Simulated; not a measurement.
# Sb8Rh8Mn8Ga, a composed functional: a self-consistent calculation at fixed positions

Program: an electronic-structure code (development build), plane waves with its own PAW datasets. The cell is a crystal's, with a point defect. It was generated, and needn't be a real material.

## Input

Lengths are in Å, energies in eV and positions fractional. Keys for the starting density, mixing and convergence are left out.

```yaml
crystal:
  lattice:
    - [-0.008307, 6.271983, 6.111501]
    - [6.364218, 0.201724, 5.90147]
    - [6.570984, 6.268718, -0.005042]
  atoms:
    - { symbol: Sb, position: [0.013886, 0.973752, 0.015268] }
    - { symbol: Sb, position: [0.022517, 0.979693, 0.520094] }
    - { symbol: Sb, position: [0.021624, 0.487704, 0.024091] }
    - { symbol: Sb, position: [0.012312, 0.518578, 0.494017] }
    - { symbol: Sb, position: [0.482262, 0.018526, 0.013025] }
    - { symbol: Sb, position: [0.529793, 0.972814, 0.47153] }
    - { symbol: Sb, position: [0.489615, 0.510602, 0.996776] }
    - { symbol: Sb, position: [0.493914, 0.504218, 0.519767] }
    - { symbol: Rh, position: [0.128149, 0.102216, 0.128053] }
    - { symbol: Rh, position: [0.126122, 0.121514, 0.610008] }
    - { symbol: Rh, position: [0.134488, 0.617325, 0.116394] }
    - { symbol: Rh, position: [0.118695, 0.600211, 0.637619] }
    - { symbol: Rh, position: [0.642068, 0.115956, 0.13355] }
    - { symbol: Rh, position: [0.631114, 0.125315, 0.607462] }
    - { symbol: Rh, position: [0.658472, 0.617189, 0.121036] }
    - { symbol: Rh, position: [0.603751, 0.646107, 0.631759] }
    - { symbol: Mn, position: [0.246822, 0.293051, 0.21589] }
    - { symbol: Mn, position: [0.254837, 0.240814, 0.735486] }
    - { symbol: Mn, position: [0.229662, 0.746251, 0.256047] }
    - { symbol: Mn, position: [0.298456, 0.733479, 0.726333] }
    - { symbol: Mn, position: [0.73628, 0.240015, 0.283888] }
    - { symbol: Mn, position: [0.738255, 0.281147, 0.740447] }
    - { symbol: Mn, position: [0.729034, 0.745748, 0.273492] }
    - { symbol: Mn, position: [0.729912, 0.728564, 0.748784] }
    - { symbol: Ga, position: [0.345256, 0.815891, 0.938925] }
kpoints:
  mp_grid: { grid: [3, 3, 3], shift: [0.0, 0.5, 0.5] }
magnetization:
  spin_polarized: false
scf:
  occupations: { method: gaussian, width: 0.1807 }
  lower_state_search: "off"
hamiltonian:
  pseudopotentials: { kind: paw }
  xc: { exchange: { pbe: 0.41, rpw86: 0.59 }, correlation: vwn5 }
basis:
  ecutwfc: 420
```

## Result

- Free energy: -139759.6373 eV per cell, -5590.3855 eV per atom (its zero depends on the PAW datasets)
- Energy extrapolated to zero smearing: -139759.1380 eV per cell
- Valence electrons: 389
- k-points at the start of the run: 14
- Spin: not polarised

Electrons near each atom are the smooth valence density's integral over a sphere (radii in Å: Sb 1.40, Rh 1.40, Mn 1.40, Ga 1.40). The spheres may overlap, only waves up to 11 Å⁻¹ are summed, and the values aren't ionic charges.

| Atom | Electrons |
|---|---|
| Sb 1 | 13.39 |
| Sb 2 | 13.22 |
| Sb 3 | 13.33 |
| Sb 4 | 13.29 |
| Sb 5 | 13.16 |
| Sb 6 | 13.50 |
| Sb 7 | 13.54 |
| Sb 8 | 13.23 |
| Rh 9 | 16.42 |
| Rh 10 | 16.32 |
| Rh 11 | 16.87 |
| Rh 12 | 16.47 |
| Rh 13 | 16.45 |
| Rh 14 | 16.30 |
| Rh 15 | 16.26 |
| Rh 16 | 16.97 |
| Mn 17 | 14.55 |
| Mn 18 | 14.26 |
| Mn 19 | 14.56 |
| Mn 20 | 14.69 |
| Mn 21 | 14.35 |
| Mn 22 | 14.19 |
| Mn 23 | 14.37 |
| Mn 24 | 14.39 |
| Ga 25 | 12.85 |

Long-wave Fourier components of the smooth valence density, as its integral over the cell times exp(-iG·r), in electrons:

| h k l | d, Å | Re | Im |
|---|---|---|---|
| 1 0 0 | 7.259 | -12.8 | -14.3 |
| 1 1 1 | 7.240 | 19.6 | -0.52 |
| 0 0 1 | 7.236 | 3.78 | 0.41 |
| 0 1 0 | 6.931 | -3.06 | 18.9 |
| 0 1 1 | 6.466 | -4.58 | 0.12 |
| 1 0 1 | 6.165 | 3.89 | -27.8 |
| 1 1 0 | 6.004 | 5.04 | -8.40 |
| 1 1 2 | 4.536 | 10.9 | 2.99 |
| 1 0 -1 | 4.479 | -7.64 | -5.54 |
| 1 -1 0 | 4.391 | -10.1 | 8.70 |
| 2 1 1 | 4.377 | -10.9 | -11.9 |
| 1 2 1 | 4.324 | 7.22 | 10.6 |
| 0 1 -1 | 4.229 | 5.78 | 12.1 |
| 0 1 2 | 3.916 | 2.32 | 12.7 |

This state isn't known to be the ground state.
